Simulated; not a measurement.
# PtPdCl4, LDA with spin-orbit coupling: a self-consistent calculation at fixed positions

Program: an electronic-structure code (development build), plane waves with its own PAW datasets. The cell is a crystal's, with a point defect. It was generated, and needn't be a real material.

## Input

Lengths are in Å, energies in eV and positions fractional. Keys for the starting density, mixing and convergence are left out.

```yaml
crystal:
  lattice:
    - [3.875964, -0.000848, -0.000472]
    - [-0.000743, 3.399644, 0.000579]
    - [-0.001363, 0.001905, 11.171806]
  atoms:
    - { symbol: Pt, position: [0.989255, 0.49907, 0.999631] }
    - { symbol: Pd, position: [0.501501, 0.000202, 0.505419], spin: 1, spin_axis: [-0.00012, 0.00017, 1.0] }
    - { symbol: Cl, position: [0.162362, 0.007536, 0.134087] }
    - { symbol: Cl, position: [0.310344, 0.498349, 0.630802] }
    - { symbol: Cl, position: [0.67733, 0.481497, 0.367505] }
    - { symbol: Cl, position: [0.809445, 0.980424, 0.865239] }
kpoints:
  mp_grid: { grid: [5, 5, 2], shift: [0.0, 0.5, 0.5] }
magnetization:
  noncollinear: true
  spin_orbit: true
scf:
  occupations: { method: fermi_dirac }
hamiltonian:
  pseudopotentials: { kind: paw_fr }
  xc: lda
basis:
  ecutwfc: 420
```

## Result

- Free energy: -23302.7618 eV per cell, -3883.7936 eV per atom (its zero depends on the PAW datasets)
- Energy extrapolated to zero smearing: -23302.7484 eV per cell
- Valence electrons: 64
- k-points at the start of the run: 50
- Spin: spinor wavefunctions, with every site's spin moment under 0.01 μB

Electrons near each atom are the smooth valence density's integral over a sphere (radii in Å: Pt 1.40, Pd 1.40, Cl 1.28). The spheres may overlap, only waves up to 11 Å⁻¹ are summed, and the values aren't ionic charges.

| Atom | Electrons |
|---|---|
| Pt 1 | 16.92 |
| Pd 2 | 17.28 |
| Cl 3 | 6.20 |
| Cl 4 | 6.20 |
| Cl 5 | 6.15 |
| Cl 6 | 6.19 |

Long-wave Fourier components of the smooth valence density, as its integral over the cell times exp(-iG·r), in electrons:

| h k l | d, Å | Re | Im |
|---|---|---|---|
| 0 0 1 | 11.172 | -0.26 | 0.59 |
| 0 0 2 | 5.586 | 28.6 | -0.99 |
| 1 0 0 | 3.876 | -0.31 | 1.21 |
| 0 0 3 | 3.724 | -0.74 | 1.51 |
| 1 0 -1 | 3.662 | 30.4 | 1.74 |
| 1 0 1 | 3.662 | 30.6 | 0.38 |
| 0 1 0 | 3.400 | 0.61 | -0.30 |
| 0 1 1 | 3.253 | -14.4 | 0.87 |
| 0 1 -1 | 3.252 | -12.8 | 0.08 |
| 1 0 -2 | 3.185 | 12.1 | 0.69 |
| 1 0 2 | 3.184 | -13.9 | 0.79 |
| 0 1 2 | 2.905 | 0.31 | -0.89 |
| 0 1 -2 | 2.904 | 0.74 | 0.75 |
| 0 0 4 | 2.793 | 8.86 | -1.59 |

This state isn't known to be the ground state.
